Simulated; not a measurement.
# O10V4Na2, revPBE: a self-consistent calculation at fixed positions

Program: an electronic-structure code (development build), plane waves with its own PAW datasets. The cell is strained, with displaced atoms. It was generated, and needn't be a real material.

## Input

Lengths are in Å, energies in eV and positions fractional. Keys for the starting density, mixing and convergence are left out.

```yaml
crystal:
  lattice:
    - [11.61056825, 0.06656426, -0.1577954]
    - [0.02135458, 3.60920884, -0.00332273]
    - [-0.06428132, -0.00421926, 4.70057627]
  atoms:
    - { symbol: O, position: [0.99872027, 0.00154285, 0.98609287] }
    - { symbol: O, position: [0.50078382, 0.51143008, 0.01883652] }
    - { symbol: O, position: [0.13236441, 0.99292723, 0.44105535] }
    - { symbol: O, position: [0.86221648, 0.00204748, 0.43929363] }
    - { symbol: O, position: [0.63739097, 0.51514326, 0.55013631] }
    - { symbol: O, position: [0.36352989, 0.50300791, 0.55294692] }
    - { symbol: V, position: [0.14980307, 0.00666924, 0.12394271] }
    - { symbol: V, position: [0.85463083, 0.00467638, 0.11780825] }
    - { symbol: V, position: [0.65362049, 0.50034881, 0.89452285] }
    - { symbol: V, position: [0.3495065, 0.50557781, 0.89970976] }
    - { symbol: O, position: [0.68246051, 0.98801843, 0.0071928] }
    - { symbol: O, position: [0.32176262, 0.00204523, 0.0112395] }
    - { symbol: O, position: [0.18135049, 0.50253239, 0.98348509] }
    - { symbol: O, position: [0.81904756, 0.50674454, 0.99678095] }
    - { symbol: Na, position: [0.5028407, 0.01927683, 0.35485838] }
    - { symbol: Na, position: [0.00555178, 0.49421956, 0.65231661] }
kpoints:
  mp_grid: { grid: [2, 5, 4], shift: [0.5, 0.0, 0.0] }
magnetization:
  spin_polarized: false
scf:
  occupations: { method: fermi_dirac }
  lower_state_search: "off"
hamiltonian:
  pseudopotentials: { kind: paw }
  xc: revpbe
basis:
  ecutwfc: 420
```

## Result

- Free energy: -20338.0655 eV per cell, -1271.1291 eV per atom (its zero depends on the PAW datasets)
- Energy extrapolated to zero smearing: -20337.9764 eV per cell
- Valence electrons: 130
- k-points at the start of the run: 20
- Spin: not polarised

Electrons near each atom are the smooth valence density's integral over a sphere (radii in Å: O 0.95, V 1.40, Na 1.40). The spheres may overlap, only waves up to 11 Å⁻¹ are summed, and the values aren't ionic charges.

| Atom | Electrons |
|---|---|
| O 1 | 5.77 |
| O 2 | 5.73 |
| O 3 | 5.89 |
| O 4 | 5.88 |
| O 5 | 5.71 |
| O 6 | 5.68 |
| V 7 | 14.35 |
| V 8 | 14.57 |
| V 9 | 13.98 |
| V 10 | 13.96 |
| O 11 | 5.76 |
| O 12 | 5.75 |
| O 13 | 5.74 |
| O 14 | 5.77 |
| Na 15 | 8.29 |
| Na 16 | 8.29 |

Long-wave Fourier components of the smooth valence density, as the integral over the cell of the density times exp(-iG·r), in electrons:

| h k l | d, Å | Re | Im |
|---|---|---|---|
| 1 0 0 | 11.607 | 0.57 | 0.08 |
| 2 0 0 | 5.803 | -3.93 | -0.33 |
| 0 0 1 | 4.699 | 34.5 | -2.20 |
| 1 0 -1 | 4.398 | -0.28 | 6.44 |
| 1 0 1 | 4.315 | -0.01 | -6.15 |
| 3 0 0 | 3.869 | 0.69 | -0.84 |
| 2 0 -1 | 3.702 | -18.0 | 1.53 |
| 0 1 0 | 3.609 | 0.00 | 0.21 |
| 2 0 1 | 3.604 | -16.6 | 1.16 |
| 1 1 0 | 3.458 | 20.9 | -0.35 |
| 1 -1 0 | 3.435 | 21.7 | 0.93 |
| 2 1 0 | 3.081 | 1.60 | -0.69 |
| 2 -1 0 | 3.049 | 0.74 | 1.63 |
| 3 0 -1 | 3.028 | 0.14 | -35.6 |

This state isn't known to be the ground state.
